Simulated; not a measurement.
# O7As2Mg2, PBE: a self-consistent calculation at fixed positions

Program: an electronic-structure code (development build), plane waves with its own PAW datasets. The cell is strained, with displaced atoms. It was generated, and needn't be a real material.

## Input

Lengths are in Å, energies in eV and positions fractional. Keys for the starting density, mixing and convergence are left out.

```yaml
crystal:
  lattice:
    - [3.127343, 4.034959, 0.032358]
    - [3.312514, -4.178271, -0.017487]
    - [1.106666, -0.051941, -4.67946]
  atoms:
    - { symbol: O, position: [0.42761, 0.063665, 0.286766] }
    - { symbol: O, position: [0.930152, 0.609149, 0.713823] }
    - { symbol: O, position: [0.601876, 0.939887, 0.709578] }
    - { symbol: O, position: [0.070451, 0.397501, 0.287947] }
    - { symbol: As, position: [0.243101, 0.247884, 0.115904] }
    - { symbol: As, position: [0.748714, 0.764775, 0.891501] }
    - { symbol: O, position: [0.396495, 0.414862, 0.751332] }
    - { symbol: O, position: [0.604299, 0.601217, 0.232427] }
    - { symbol: O, position: [0.019593, 0.004387, 0.989665] }
    - { symbol: Mg, position: [0.298125, 0.686422, 0.498174] }
    - { symbol: Mg, position: [0.694167, 0.312155, 0.496888] }
kpoints:
  mp_grid: { grid: [4, 4, 4], shift: [0.5, 0.0, 0.5] }
magnetization:
  spin_polarized: false
scf:
  occupations: { method: fermi_dirac }
  lower_state_search: "off"
hamiltonian:
  pseudopotentials: { kind: paw }
  xc: pbe
basis:
  ecutwfc: 420
```

## Result

- Free energy: -17533.3559 eV per cell, -1593.9414 eV per atom (its zero depends on the PAW datasets)
- Energy extrapolated to zero smearing: -17533.3559 eV per cell
- Valence electrons: 92
- k-points at the start of the run: 32
- Spin: not polarised

Electrons near each atom are the smooth valence density's integral over a sphere (radii in Å: O 0.95, As 1.40, Mg 1.40). The spheres may overlap, only waves up to 11 Å⁻¹ are summed, and the values aren't ionic charges.

| Atom | Electrons |
|---|---|
| O 1 | 5.80 |
| O 2 | 5.90 |
| O 3 | 5.97 |
| O 4 | 5.98 |
| As 5 | 16.66 |
| As 6 | 17.10 |
| O 7 | 5.77 |
| O 8 | 5.83 |
| O 9 | 5.85 |
| Mg 10 | 9.81 |
| Mg 11 | 9.74 |

Long-wave Fourier components of the smooth valence density, as the integral over the cell of the density times exp(-iG·r), in electrons:

| h k l | d, Å | Re | Im |
|---|---|---|---|
| 0 1 0 | 5.082 | -7.33 | 0.30 |
| 1 0 0 | 4.885 | -7.61 | 0.07 |
| 0 0 1 | 4.682 | 2.78 | -0.25 |
| 1 -1 0 | 4.103 | 15.7 | 1.64 |
| 0 1 1 | 3.829 | -7.59 | 1.24 |
| 1 0 1 | 3.710 | -7.50 | 0.44 |
| 0 1 -1 | 3.155 | 27.2 | -0.30 |
| 1 1 0 | 3.133 | -16.2 | 1.01 |
| 1 0 -1 | 3.125 | 24.7 | -0.53 |
| 1 -1 -1 | 3.104 | 33.4 | -0.27 |
| 1 -1 1 | 3.068 | 32.8 | 1.37 |
| 1 1 1 | 2.930 | -32.4 | -0.53 |
| 1 -2 0 | 2.546 | 6.92 | -0.55 |
| 0 2 0 | 2.541 | -12.0 | 0.56 |

This state isn't known to be the ground state.
